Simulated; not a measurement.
# PdSe2, BLYP: a self-consistent calculation at fixed positions

Program: an electronic-structure code (development build), plane waves with its own PAW datasets. The cell is a known structure type with other elements put in, at an estimated volume. It was generated, and needn't be a real material.

## Input

Lengths are in Å, energies in eV and positions fractional. Keys for the starting density, mixing and convergence are left out.

```yaml
crystal:
  lattice:
    - [3.7117678, 0.0, 0.0]
    - [-1.8558834, 3.21448591, 0.0]
    - [0.0, 0.0, 5.26797614]
  atoms:
    - { symbol: Pd, position: [0.0, 0.0, 0.0] }
    - { symbol: Se, position: [0.33333, 0.66667, 0.2492] }
    - { symbol: Se, position: [0.66667, 0.33333, 0.7508] }
kpoints:
  mp_grid: { grid: [6, 6, 4], shift: [0.0, 0.0, 0.5] }
magnetization:
  spin_polarized: false
scf:
  occupations: { method: fermi_dirac }
  lower_state_search: "off"
hamiltonian:
  pseudopotentials: { kind: paw }
  xc: blyp
basis:
  ecutwfc: 420
```

## Result

- Free energy: -17948.5125 eV per cell, -5982.8375 eV per atom (its zero depends on the PAW datasets)
- Energy extrapolated to zero smearing: -17948.4964 eV per cell
- Valence electrons: 50
- k-points at the start of the run: 20
- Spin: not polarised

Electrons near each atom are the smooth valence density's integral over a sphere (radii in Å: Pd 1.40, Se 1.40). The spheres may overlap, only waves up to 11 Å⁻¹ are summed, and the values aren't ionic charges.

| Atom | Electrons |
|---|---|
| Pd 1 | 17.47 |
| Se 2 | 15.02 |
| Se 3 | 15.02 |

Long-wave Fourier components of the smooth valence density, as the integral over the cell of the density times exp(-iG·r), in electrons:

| h k l | d, Å | Re | Im |
|---|---|---|---|
| 0 0 1 | 5.268 | 15.5 | 0.00 |
| 0 1 0 | 3.215 | 0.90 | 0.00 |
| 1 0 0 | 3.215 | 0.90 | 0.00 |
| 1 -1 0 | 3.215 | 0.90 | 0.00 |
| 0 1 1 | 2.744 | 28.4 | 0.00 |
| 0 1 -1 | 2.744 | -7.01 | 0.00 |
| 1 0 1 | 2.744 | -7.01 | 0.00 |
| 1 0 -1 | 2.744 | 28.4 | 0.00 |
| 1 -1 1 | 2.744 | 28.4 | 0.00 |
| 1 -1 -1 | 2.744 | -7.01 | 0.00 |
| 0 0 2 | 2.634 | -9.48 | 0.00 |
| 0 1 2 | 2.037 | 15.6 | 0.00 |
| 0 1 -2 | 2.037 | 15.4 | 0.00 |
| 1 0 2 | 2.037 | 15.4 | 0.00 |

This state isn't known to be the ground state.
